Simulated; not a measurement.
# LaBi2O4Br, PBE0: a self-consistent calculation at fixed positions

Program: an electronic-structure code (development build), plane waves with its own PAW datasets. The cell is a known structure type with other elements put in, at an estimated volume. It was generated, and needn't be a real material.

## Input

Lengths are in Å, energies in eV and positions fractional. Keys for the starting density, mixing and convergence are left out.

```yaml
crystal:
  lattice:
    - [3.849622, 0.0, 0.0]
    - [0.0, 3.849622, 0.0]
    - [0.0, 0.0, 9.290665]
  atoms:
    - { symbol: La, position: [0.0, 0.0, 0.0] }
    - { symbol: Bi, position: [0.5, 0.5, 0.7344] }
    - { symbol: Bi, position: [0.5, 0.5, 0.2656] }
    - { symbol: O, position: [0.5, 0.0, 0.847] }
    - { symbol: O, position: [0.0, 0.5, 0.847] }
    - { symbol: O, position: [0.5, 0.0, 0.153] }
    - { symbol: O, position: [0.0, 0.5, 0.153] }
    - { symbol: Br, position: [0.0, 0.0, 0.5] }
kpoints:
  mp_grid: { grid: [3, 3, 1], shift: [0, 0, 0] }
magnetization:
  spin_polarized: false
scf:
  occupations: { method: fermi_dirac }
hamiltonian:
  pseudopotentials: { kind: paw }
  xc: pbe0
basis:
  ecutwfc: 420
```

## Result

The hybrid ran on the mesh above. Its free energy and density were then corrected to a 5×5×2 mesh, by adding the change that a PBE run showed between the two meshes.

- Free energy: -36107.0299 eV per cell, -4513.3787 eV per atom (its zero depends on the PAW datasets)
- Valence electrons: 72
- k-points at the start of the run: 3
- Spin: not polarised

Electrons near each atom are the smooth valence density's integral over a sphere (radii in Å: La 1.40, Bi 1.40, O 0.95, Br 1.40). The spheres may overlap, only waves up to 11 Å⁻¹ are summed, and the values aren't ionic charges.

| Atom | Electrons |
|---|---|
| La 1 | 8.40 |
| Bi 2 | 12.77 |
| Bi 3 | 12.77 |
| O 4 | 5.79 |
| O 5 | 5.79 |
| O 6 | 5.79 |
| O 7 | 5.79 |
| Br 8 | 6.09 |

Long-wave Fourier components of the smooth valence density, as its integral over the cell times exp(-iG·r), in electrons:

| h k l | d, Å | Re | Im |
|---|---|---|---|
| 0 0 1 | 9.291 | 14.0 | 0.00 |
| 0 0 2 | 4.645 | -17.1 | 0.00 |
| 0 1 0 | 3.850 | -9.37 | 0.00 |
| 1 0 0 | 3.850 | -9.37 | 0.00 |
| 0 1 1 | 3.556 | 3.44 | 0.00 |
| 0 1 -1 | 3.556 | 3.44 | 0.00 |
| 1 0 1 | 3.556 | 3.44 | 0.00 |
| 1 0 -1 | 3.556 | 3.44 | 0.00 |
| 0 0 3 | 3.097 | -12.0 | 0.00 |
| 0 1 2 | 2.964 | 22.0 | 0.00 |
| 0 1 -2 | 2.964 | 22.0 | 0.00 |
| 1 0 2 | 2.964 | 22.0 | 0.00 |
| 1 0 -2 | 2.964 | 22.0 | 0.00 |
| 1 1 0 | 2.722 | 2.72 | 0.00 |

This state isn't known to be the ground state.
